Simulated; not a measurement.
# Ni, PBE: a self-consistent calculation at fixed positions

Program: an electronic-structure code (development build), plane waves with its own PAW datasets. The system is an isolated atom, molecule or cluster in a periodic box.

## Input

Lengths are in Å, energies in eV and positions fractional. Keys for the starting density, mixing and convergence are left out.

```yaml
crystal:
  lattice:
    - [6.313494, 0.0, 0.0]
    - [0.0, 8.612487, 0.0]
    - [0.0, 0.0, 7.922747]
  atoms:
    - { symbol: Ni, position: [0.391392, 0.55959, 0.541778] }
kpoints:
  mp_grid: { grid: [1, 1, 1], shift: [0.0, 0.0, 0.0] }
magnetization:
  spin_polarized: false
scf:
  occupations: { method: fermi_dirac }
  lower_state_search: "off"
hamiltonian:
  pseudopotentials: { kind: paw }
  xc: pbe
basis:
  ecutwfc: 420
```

## Result

- Free energy: -5834.7713 eV per cell, -5834.7713 eV per atom (its zero depends on the PAW datasets)
- Energy extrapolated to zero smearing: -5834.5357 eV per cell
- Valence electrons: 18
- k-points at the start of the run: 1
- Spin: not polarised

Electrons near each atom are the smooth valence density's integral over a sphere (radii in Å: Ni 1.38). The spheres may overlap, only waves up to 11 Å⁻¹ are summed, and the values aren't ionic charges.

| Atom | Electrons |
|---|---|
| Ni 1 | 16.80 |

Long-wave Fourier components of the smooth valence density, as its integral over the cell times exp(-iG·r), in electrons:

| h k l | d, Å | Re | Im |
|---|---|---|---|
| 0 1 0 | 8.613 | -16.0 | 6.30 |
| 0 0 1 | 7.923 | -16.5 | 4.44 |
| 1 0 0 | 6.314 | -12.9 | -10.5 |
| 0 1 1 | 5.831 | 13.2 | -9.79 |
| 0 1 -1 | 5.831 | 16.4 | -1.84 |
| 1 1 0 | 5.092 | 15.3 | 4.86 |
| 1 -1 0 | 5.092 | 7.88 | 14.0 |
| 1 0 1 | 4.938 | 14.5 | 6.50 |
| 1 0 -1 | 4.938 | 9.33 | 12.9 |
| 0 2 0 | 4.306 | 11.3 | -10.5 |
| 1 1 1 | 4.284 | -15.4 | -0.70 |
| 1 1 -1 | 4.284 | -13.0 | -8.32 |
| 1 -1 1 | 4.284 | -10.8 | -11.0 |
| 1 -1 -1 | 4.284 | -3.83 | -14.9 |

This state isn't known to be the ground state.
